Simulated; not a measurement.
# Te4Se4, r2SCAN: a self-consistent calculation at fixed positions

Program: an electronic-structure code (development build), plane waves with its own PAW datasets. The cell is a known structure type with other elements put in, at an estimated volume. It was generated, and needn't be a real material.

## Input

Lengths are in Å, energies in eV and positions fractional. Keys for the starting density, mixing and convergence are left out.

```yaml
crystal:
  lattice:
    - [-13.941999, 0.0, 0.0]
    - [0.0, -3.50772, 2.71037]
    - [0.0, 3.50772, 2.71037]
  atoms:
    - { symbol: Te, position: [0.83814, 0.94333, 0.05667] }
    - { symbol: Te, position: [0.16186, 0.05667, 0.94333] }
    - { symbol: Te, position: [0.66186, 0.44333, 0.55667] }
    - { symbol: Te, position: [0.33814, 0.55667, 0.44333] }
    - { symbol: Se, position: [0.9532, 0.1903, 0.4087] }
    - { symbol: Se, position: [0.0468, 0.4087, 0.1903] }
    - { symbol: Se, position: [0.5468, 0.6903, 0.9087] }
    - { symbol: Se, position: [0.4532, 0.9087, 0.6903] }
kpoints:
  mp_grid: { grid: [2, 4, 4], shift: [0.5, 0.5, 0.5] }
magnetization:
  spin_polarized: false
scf:
  occupations: { method: fermi_dirac }
  lower_state_search: "off"
hamiltonian:
  pseudopotentials: { kind: paw }
  xc: r2scan
basis:
  ecutwfc: 500
```

## Result

- Free energy: -49885.7056 eV per cell, -6235.7132 eV per atom (its zero depends on the PAW datasets)
- Energy extrapolated to zero smearing: -49885.5708 eV per cell
- Valence electrons: 128
- k-points at the start of the run: 6
- Spin: not polarised

Electrons near each atom are the smooth valence density's integral over a sphere (radii in Å: Te 1.40, Se 1.40). The spheres may overlap, only waves up to 11 Å⁻¹ are summed, and the values aren't ionic charges.

| Atom | Electrons |
|---|---|
| Te 1 | 14.11 |
| Te 2 | 14.11 |
| Te 3 | 14.11 |
| Te 4 | 14.11 |
| Se 5 | 15.58 |
| Se 6 | 15.58 |
| Se 7 | 15.58 |
| Se 8 | 15.58 |

Long-wave Fourier components of the smooth valence density, as its integral over the cell times exp(-iG·r), in electrons:

| h k l | d, Å | Re | Im |
|---|---|---|---|
| 2 0 0 | 6.971 | 23.4 | 0.00 |
| 1 0 1 | 4.100 | 11.5 | -35.7 |
| 1 0 -1 | 4.100 | 11.5 | 35.7 |
| 1 1 0 | 4.100 | 11.5 | -35.7 |
| 1 -1 0 | 4.100 | 11.5 | 35.7 |
| 2 0 1 | 3.653 | 8.28 | -16.1 |
| 2 0 -1 | 3.653 | -8.28 | -16.1 |
| 2 1 0 | 3.653 | -8.28 | 16.1 |
| 2 -1 0 | 3.653 | 8.28 | 16.1 |
| 0 1 -1 | 3.508 | 41.1 | 0.00 |
| 4 0 0 | 3.486 | -7.19 | 0.00 |
| 1 1 -1 | 3.402 | -36.1 | 0.00 |
| 1 -1 1 | 3.402 | 36.1 | 0.00 |
| 3 0 1 | 3.152 | -43.1 | -20.9 |

This state isn't known to be the ground state.
